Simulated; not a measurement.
# B4N4, r2SCAN: a self-consistent calculation at fixed positions

Program: an electronic-structure code (development build), plane waves with its own PAW datasets. The cell is strained, with displaced atoms. It was generated, and needn't be a real material.

## Input

Lengths are in Å, energies in eV and positions fractional. Keys for the starting density, mixing and convergence are left out.

```yaml
crystal:
  lattice:
    - [3.800976, 2.201702, -0.001431]
    - [-1.264803, 2.197911, 0.00554]
    - [-0.009055, 0.01139, 6.554354]
  atoms:
    - { symbol: B, position: [0.006481, 0.987679, 0.498986] }
    - { symbol: B, position: [0.498974, 0.508986, 0.503266] }
    - { symbol: B, position: [0.164575, 0.496807, 0.002207] }
    - { symbol: B, position: [0.666808, 0.002367, 0.996217] }
    - { symbol: "N", position: [0.991879, 0.005311, 0.002035] }
    - { symbol: "N", position: [0.506542, 0.492533, 0.999832] }
    - { symbol: "N", position: [0.174741, 0.48424, 0.503142] }
    - { symbol: "N", position: [0.671782, 0.991332, 0.499944] }
kpoints:
  mp_grid: { grid: [4, 7, 3], shift: [0.5, 0.0, 0.0] }
magnetization:
  spin_polarized: false
scf:
  occupations: { method: fermi_dirac }
  lower_state_search: "off"
hamiltonian:
  pseudopotentials: { kind: paw }
  xc: r2scan
basis:
  ecutwfc: 500
```

## Result

- Free energy: -2176.2183 eV per cell, -272.0273 eV per atom (its zero depends on the PAW datasets)
- Energy extrapolated to zero smearing: -2176.2183 eV per cell
- Valence electrons: 32
- k-points at the start of the run: 42
- Spin: not polarised

Electrons near each atom are the smooth valence density's integral over a sphere (radii in Å: B 1.15, N 1.02). The spheres may overlap, only waves up to 11 Å⁻¹ are summed, and the values aren't ionic charges.

| Atom | Electrons |
|---|---|
| B 1 | 4.28 |
| B 2 | 4.37 |
| B 3 | 4.15 |
| B 4 | 4.50 |
| N 5 | 5.51 |
| N 6 | 5.49 |
| N 7 | 5.53 |
| N 8 | 5.47 |

Long-wave Fourier components of the smooth valence density, as its integral over the cell times exp(-iG·r), in electrons:

| h k l | d, Å | Re | Im |
|---|---|---|---|
| 0 0 1 | 6.554 | 0.00 | 0.09 |
| 1 0 0 | 4.393 | -0.07 | 0.31 |
| 1 0 -1 | 3.650 | 0.06 | 0.57 |
| 1 0 1 | 3.648 | 0.12 | 0.41 |
| 0 0 2 | 3.277 | 20.4 | -0.25 |
| 1 0 -2 | 2.627 | 0.11 | 0.36 |
| 1 0 2 | 2.626 | -0.20 | 0.09 |
| 0 1 0 | 2.536 | 0.01 | -0.30 |
| 0 1 1 | 2.369 | 0.03 | -0.34 |
| 0 1 -1 | 2.361 | 0.02 | -0.17 |
| 1 1 0 | 2.199 | 3.01 | 5.46 |
| 2 0 0 | 2.196 | 2.80 | -5.26 |
| 1 -1 0 | 2.193 | 3.69 | 5.70 |
| 0 0 3 | 2.185 | 0.00 | 0.11 |

This state isn't known to be the ground state.
